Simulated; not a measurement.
# Ge4Cd4K4, a composed functional: a self-consistent calculation at fixed positions

Program: an electronic-structure code (development build), plane waves with its own PAW datasets. The cell is a known structure type with other elements put in, at an estimated volume. It was generated, and needn't be a real material.

## Input

Lengths are in Å, energies in eV and positions fractional. Keys for the starting density, mixing and convergence are left out.

```yaml
crystal:
  lattice:
    - [7.830477, 0.0, 0.0]
    - [0.0, 4.55563, 0.0]
    - [0.0, 0.0, 9.004436]
  atoms:
    - { symbol: Ge, position: [0.277, 0.25, 0.375] }
    - { symbol: Ge, position: [0.223, 0.75, 0.875] }
    - { symbol: Ge, position: [0.777, 0.25, 0.125] }
    - { symbol: Ge, position: [0.723, 0.75, 0.625] }
    - { symbol: Cd, position: [0.116, 0.25, 0.0803] }
    - { symbol: Cd, position: [0.384, 0.75, 0.5803] }
    - { symbol: Cd, position: [0.616, 0.25, 0.4197] }
    - { symbol: Cd, position: [0.884, 0.75, 0.9197] }
    - { symbol: K, position: [0.022, 0.25, 0.676] }
    - { symbol: K, position: [0.478, 0.75, 0.176] }
    - { symbol: K, position: [0.522, 0.25, 0.824] }
    - { symbol: K, position: [0.978, 0.75, 0.324] }
kpoints:
  mp_grid: { grid: [3, 4, 2], shift: [0.5, 0.0, 0.5] }
magnetization:
  spin_polarized: false
scf:
  occupations: { method: fermi_dirac }
  lower_state_search: "off"
hamiltonian:
  pseudopotentials: { kind: paw }
  xc: { exchange: r2scan, correlation: pbe }
basis:
  ecutwfc: 500
```

## Result

- Free energy: -56450.3565 eV per cell, -4704.1964 eV per atom (its zero depends on the PAW datasets)
- Energy extrapolated to zero smearing: -56450.2411 eV per cell
- Valence electrons: 172
- k-points at the start of the run: 6
- Spin: not polarised

Electrons near each atom are the smooth valence density's integral over a sphere (radii in Å: Ge 1.40, Cd 1.40, K 1.40). The spheres may overlap, only waves up to 11 Å⁻¹ are summed, and the values aren't ionic charges.

| Atom | Electrons |
|---|---|
| Ge 1 | 12.77 |
| Ge 2 | 12.77 |
| Ge 3 | 12.77 |
| Ge 4 | 12.77 |
| Cd 5 | 18.70 |
| Cd 6 | 18.70 |
| Cd 7 | 18.70 |
| Cd 8 | 18.70 |
| K 9 | 7.89 |
| K 10 | 7.89 |
| K 11 | 7.89 |
| K 12 | 7.89 |

Long-wave Fourier components of the smooth valence density, as its integral over the cell times exp(-iG·r), in electrons:

| h k l | d, Å | Re | Im |
|---|---|---|---|
| 1 0 1 | 5.909 | 39.3 | 0.00 |
| 1 0 -1 | 5.909 | 39.3 | 0.00 |
| 0 0 2 | 4.502 | 19.2 | 0.00 |
| 0 1 1 | 4.065 | -40.1 | 0.00 |
| 0 1 -1 | 4.065 | 40.1 | 0.00 |
| 2 0 0 | 3.915 | -11.1 | 0.00 |
| 1 0 2 | 3.903 | 5.88 | 0.00 |
| 1 0 -2 | 3.903 | -5.88 | 0.00 |
| 1 1 1 | 3.608 | -3.81 | 0.00 |
| 1 1 -1 | 3.608 | -3.81 | 0.00 |
| 1 -1 1 | 3.608 | 3.81 | 0.00 |
| 1 -1 -1 | 3.608 | 3.81 | 0.00 |
| 2 0 1 | 3.591 | -13.0 | 0.00 |
| 2 0 -1 | 3.591 | 13.0 | 0.00 |

This state isn't known to be the ground state.
